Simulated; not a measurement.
# I2O2Cl2, PBE: a self-consistent calculation at fixed positions

Program: an electronic-structure code (development build), plane waves with its own PAW datasets. The cell is strained, with displaced atoms. It was generated, and needn't be a real material.

## Input

Lengths are in Å, energies in eV and positions fractional. Keys for the starting density, mixing and convergence are left out.

```yaml
crystal:
  lattice:
    - [3.955766, 0.002482, 0.015558]
    - [0.002151, 3.43266, 0.007286]
    - [0.030925, 0.01671, 7.85347]
  atoms:
    - { symbol: I, position: [0.970769, 0.488534, 0.134407] }
    - { symbol: I, position: [0.47517, 0.06344, 0.87116] }
    - { symbol: O, position: [0.970175, 0.997568, 0.977836] }
    - { symbol: O, position: [0.533129, 0.411913, 0.037356] }
    - { symbol: Cl, position: [0.963383, 0.971337, 0.326504] }
    - { symbol: Cl, position: [0.477435, 0.484122, 0.66069] }
kpoints:
  mp_grid: { grid: [5, 5, 3], shift: [0.5, 0.0, 0.5] }
magnetization:
  spin_polarized: false
scf:
  occupations: { method: gaussian, width: 0.0378 }
  lower_state_search: "off"
hamiltonian:
  pseudopotentials: { kind: paw }
  xc: pbe
basis:
  ecutwfc: 420
```

## Result

- Free energy: -18304.5847 eV per cell, -3050.7641 eV per atom (its zero depends on the PAW datasets)
- Energy extrapolated to zero smearing: -18304.5833 eV per cell
- Valence electrons: 60
- k-points at the start of the run: 38
- Spin: not polarised

Electrons near each atom are the smooth valence density's integral over a sphere (radii in Å: I 1.40, O 0.95, Cl 1.28). The spheres may overlap, only waves up to 11 Å⁻¹ are summed, and the values aren't ionic charges.

| Atom | Electrons |
|---|---|
| I 1 | 15.77 |
| I 2 | 15.91 |
| O 3 | 5.82 |
| O 4 | 6.00 |
| Cl 5 | 6.53 |
| Cl 6 | 6.44 |

Long-wave Fourier components of the smooth valence density, as its integral over the cell times exp(-iG·r), in electrons:

| h k l | d, Å | Re | Im |
|---|---|---|---|
| 0 0 1 | 7.853 | 25.8 | -1.14 |
| 1 0 0 | 3.956 | -0.09 | 2.68 |
| 0 0 2 | 3.927 | 2.56 | -1.17 |
| 1 0 1 | 3.544 | 4.40 | -20.0 |
| 1 0 -1 | 3.522 | -4.18 | 23.6 |
| 0 1 0 | 3.433 | -0.17 | -7.15 |
| 0 1 1 | 3.150 | 3.43 | 4.34 |
| 0 1 -1 | 3.140 | -1.93 | -15.5 |
| 1 0 2 | 2.798 | 1.63 | -9.07 |
| 1 0 -2 | 2.776 | -3.07 | 11.2 |
| 0 0 3 | 2.618 | -1.64 | 0.50 |
| 1 1 0 | 2.594 | -4.19 | 3.82 |
| 1 -1 0 | 2.591 | -3.78 | -7.36 |
| 0 1 2 | 2.590 | 2.18 | 22.5 |

This state isn't known to be the ground state.
